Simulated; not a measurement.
# O3BaZr, PBE with spin-orbit coupling: a self-consistent calculation at fixed positions

Program: an electronic-structure code (development build), plane waves with its own PAW datasets. The cell is a known structure type with other elements put in, at an estimated volume, with no exact symmetry. It was generated, and needn't be a real material.

## Input

Lengths are in Å, energies in eV and positions fractional. Keys for the starting density, mixing and convergence are left out.

```yaml
crystal:
  lattice:
    - [4.15846448, 0.00521978, -0.01542034]
    - [0.00521978, 4.24965357, 0.01421239]
    - [-0.01542034, 0.01421239, 4.19240702]
  atoms:
    - { symbol: O, position: [0.024662, 0.522076, 0.481735] }
    - { symbol: O, position: [0.486151, 0.000549, 0.51269] }
    - { symbol: O, position: [0.487582, 0.477441, 0.988143] }
    - { symbol: Ba, position: [0.993078, 0.019706, 0.01314] }
    - { symbol: Zr, position: [0.52711, 0.51248, 0.478143] }
kpoints:
  mp_grid: { grid: [4, 4, 4], shift: [0.0, 0.5, 0.5] }
magnetization:
  noncollinear: true
  spin_orbit: true
scf:
  occupations: { method: fermi_dirac, width: 0.015 }
hamiltonian:
  pseudopotentials: { kind: paw_fr }
  xc: pbe
basis:
  ecutwfc: 420
```

## Result

- Free energy: -11850.0599 eV per cell, -2370.0120 eV per atom (its zero depends on the PAW datasets)
- Energy extrapolated to zero smearing: -11850.0599 eV per cell
- Valence electrons: 40
- k-points at the start of the run: 32
- Spin: spinor wavefunctions, with every site's spin moment under 0.01 μB

Electrons near each atom are the smooth valence density's integral over a sphere (radii in Å: O 0.95, Ba 1.40, Zr 1.40). The spheres may overlap, only waves up to 11 Å⁻¹ are summed, and the values aren't ionic charges.

| Atom | Electrons |
|---|---|
| O 1 | 5.74 |
| O 2 | 5.70 |
| O 3 | 5.72 |
| Ba 4 | 7.38 |
| Zr 5 | 10.43 |

Long-wave Fourier components of the smooth valence density, as its integral over the cell times exp(-iG·r), in electrons:

| h k l | d, Å | Re | Im |
|---|---|---|---|
| 0 1 0 | 4.250 | -7.63 | -0.10 |
| 0 0 1 | 4.192 | -7.62 | -1.33 |
| 1 0 0 | 4.158 | -7.62 | -0.13 |
| 0 1 1 | 2.994 | 4.75 | -1.07 |
| 1 1 0 | 2.976 | 4.56 | 0.22 |
| 0 1 -1 | 2.974 | 4.40 | -3.20 |
| 1 -1 0 | 2.968 | 4.56 | -0.60 |
| 1 0 -1 | 2.963 | 4.41 | 0.61 |
| 1 0 1 | 2.942 | 4.59 | -0.79 |
| 1 -1 -1 | 2.434 | 9.10 | 1.17 |
| 1 1 -1 | 2.427 | 9.08 | 1.36 |
| 1 1 1 | 2.426 | 8.92 | 0.61 |
| 1 -1 1 | 2.411 | 9.04 | 0.42 |
| 0 2 0 | 2.125 | 14.5 | -0.86 |

This state isn't known to be the ground state.
